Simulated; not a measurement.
# Cs2Cu4Br6, a composed functional: a self-consistent calculation at fixed positions

Program: an electronic-structure code (development build), plane waves with its own PAW datasets. The cell is a slab in vacuum. It was generated, and needn't be a real material.

## Input

Lengths are in Å, energies in eV and positions fractional. Keys for the starting density, mixing and convergence are left out.

```yaml
crystal:
  lattice:
    - [9.761361, 0.0, 0.0]
    - [-1.216448, 7.888775, 0.0]
    - [0.0, 0.0, 20.8291576]
  atoms:
    - { symbol: Cs, position: [0.826264, 0.359686, 0.45696862] }
    - { symbol: Cs, position: [0.388799, 0.704294, 0.42592738] }
    - { symbol: Cu, position: [0.994788, 0.90842, 0.48344872] }
    - { symbol: Cu, position: [0.3766, 0.239729, 0.51022023] }
    - { symbol: Cu, position: [0.183847, 0.184155, 0.40896571] }
    - { symbol: Cu, position: [0.203217, 0.939578, 0.59058261] }
    - { symbol: Br, position: [0.472981, 0.974075, 0.59191821] }
    - { symbol: Br, position: [0.102368, 0.169971, 0.52203657] }
    - { symbol: Br, position: [0.728161, 0.885038, 0.47613592] }
    - { symbol: Br, position: [0.442273, 0.181504, 0.40808179] }
    - { symbol: Br, position: [0.079984, 0.67509, 0.53829402] }
    - { symbol: Br, position: [0.47774, 0.504576, 0.57019281] }
kpoints:
  mp_grid: { grid: [2, 3, 1], shift: [0.5, 0.0, 0.0] }
magnetization:
  spin_polarized: false
scf:
  occupations: { method: gaussian, width: 0.011 }
  lower_state_search: "off"
hamiltonian:
  pseudopotentials: { kind: paw }
  xc: { exchange: r2scan, correlation: pbe }
efield:
  axis: 3
  dipole_correction: true
basis:
  ecutwfc: 500
```

## Result

- Free energy: -54653.7697 eV per cell, -4554.4808 eV per atom (its zero depends on the PAW datasets)
- Energy extrapolated to zero smearing: -54653.7697 eV per cell
- Valence electrons: 136
- k-points at the start of the run: 3
- Spin: not polarised

Electrons near each atom are the smooth valence density's integral over a sphere (radii in Å: Cs 1.40, Cu 1.40, Br 1.40). The spheres may overlap, only waves up to 11 Å⁻¹ are summed, and the values aren't ionic charges.

| Atom | Electrons |
|---|---|
| Cs 1 | 6.68 |
| Cs 2 | 6.68 |
| Cu 3 | 18.36 |
| Cu 4 | 18.34 |
| Cu 5 | 18.13 |
| Cu 6 | 18.10 |
| Br 7 | 6.04 |
| Br 8 | 6.20 |
| Br 9 | 6.10 |
| Br 10 | 6.18 |
| Br 11 | 6.16 |
| Br 12 | 6.09 |

Long-wave Fourier components of the smooth valence density, as its integral over the cell times exp(-iG·r), in electrons:

| h k l | d, Å | Re | Im |
|---|---|---|---|
| 0 0 1 | 20.829 | -124 | -2.21 |
| 0 0 2 | 10.415 | 91.5 | 3.78 |
| 1 0 0 | 9.647 | 6.14 | -49.5 |
| 1 0 1 | 8.754 | -4.37 | 39.7 |
| 1 0 -1 | 8.754 | -9.99 | 45.9 |
| 0 1 0 | 7.889 | 41.1 | -16.7 |
| 0 1 1 | 7.377 | -49.0 | 18.9 |
| 0 1 -1 | 7.377 | -24.2 | 11.2 |
| 1 0 2 | 7.077 | 3.77 | -19.6 |
| 1 0 -2 | 7.077 | 15.2 | -31.0 |
| 0 0 3 | 6.943 | -50.8 | -4.40 |
| 1 -1 0 | 6.622 | 37.1 | -36.3 |
| 1 -1 1 | 6.310 | -26.0 | 23.3 |
| 1 -1 -1 | 6.310 | -44.6 | 42.9 |

This state isn't known to be the ground state.
